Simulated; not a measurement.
# O6Ca2Pt2, PBE: a self-consistent calculation at fixed positions

Program: an electronic-structure code (development build), plane waves with its own PAW datasets. The cell matches entry 4343862 of the Crystallography Open Database, at 0.978 times its volume per atom.

## Input

Lengths are in Å, energies in eV and positions fractional. Keys for the starting density, mixing and convergence are left out.

```yaml
crystal:
  lattice:
    - [3.100588, 0.0, 0.0]
    - [1.550294, -4.920118, 0.0]
    - [0.0, 0.0, -7.292715]
  atoms:
    - { symbol: O, position: [0.916, 0.168, 0.75] }
    - { symbol: O, position: [0.084, 0.832, 0.25] }
    - { symbol: Ca, position: [0.2508, 0.4984, 0.75] }
    - { symbol: Ca, position: [0.7492, 0.5016, 0.25] }
    - { symbol: O, position: [0.6245, 0.751, 0.9553] }
    - { symbol: O, position: [0.3755, 0.249, 0.4553] }
    - { symbol: O, position: [0.3755, 0.249, 0.0447] }
    - { symbol: O, position: [0.6245, 0.751, 0.5447] }
    - { symbol: Pt, position: [0.0, 0.0, 0.0] }
    - { symbol: Pt, position: [0.0, 0.0, 0.5] }
kpoints:
  mp_grid: { grid: [6, 4, 3], shift: [0.0, 0.0, 0.5] }
magnetization:
  spin_polarized: false
scf:
  occupations: { method: fermi_dirac, width: 0.0376 }
  lower_state_search: "off"
hamiltonian:
  pseudopotentials: { kind: paw }
  xc: pbe
basis:
  ecutwfc: 420
```

## Result

- Free energy: -32084.9911 eV per cell, -3208.4991 eV per atom (its zero depends on the PAW datasets)
- Energy extrapolated to zero smearing: -32084.9911 eV per cell
- Valence electrons: 92
- k-points at the start of the run: 28
- Spin: not polarised

Electrons near each atom are the smooth valence density's integral over a sphere (radii in Å: O 0.95, Ca 1.40, Pt 1.40). The spheres may overlap, only waves up to 11 Å⁻¹ are summed, and the values aren't ionic charges.

| Atom | Electrons |
|---|---|
| O 1 | 5.76 |
| O 2 | 5.76 |
| Ca 3 | 8.70 |
| Ca 4 | 8.70 |
| O 5 | 5.73 |
| O 6 | 5.73 |
| O 7 | 5.73 |
| O 8 | 5.73 |
| Pt 9 | 17.62 |
| Pt 10 | 17.62 |

Long-wave Fourier components of the smooth valence density, as its integral over the cell times exp(-iG·r), in electrons:

| h k l | d, Å | Re | Im |
|---|---|---|---|
| 0 1 0 | 4.920 | 19.1 | 0.00 |
| 0 1 1 | 4.079 | 3.45 | 0.00 |
| 0 1 -1 | 4.079 | -3.45 | 0.00 |
| 0 0 2 | 3.646 | 18.3 | 0.00 |
| 1 0 0 | 2.957 | 16.0 | 0.00 |
| 1 1 0 | 2.957 | 16.0 | 0.00 |
| 0 1 2 | 2.929 | 27.6 | 0.00 |
| 0 1 -2 | 2.929 | 27.6 | 0.00 |
| 1 0 1 | 2.740 | 2.92 | 0.00 |
| 1 0 -1 | 2.740 | -2.92 | 0.00 |
| 1 1 1 | 2.740 | -2.92 | 0.00 |
| 1 1 -1 | 2.740 | 2.92 | 0.00 |
| 0 2 0 | 2.460 | 7.25 | 0.00 |
| 0 2 1 | 2.331 | 5.92 | 0.00 |

This state isn't known to be the ground state.
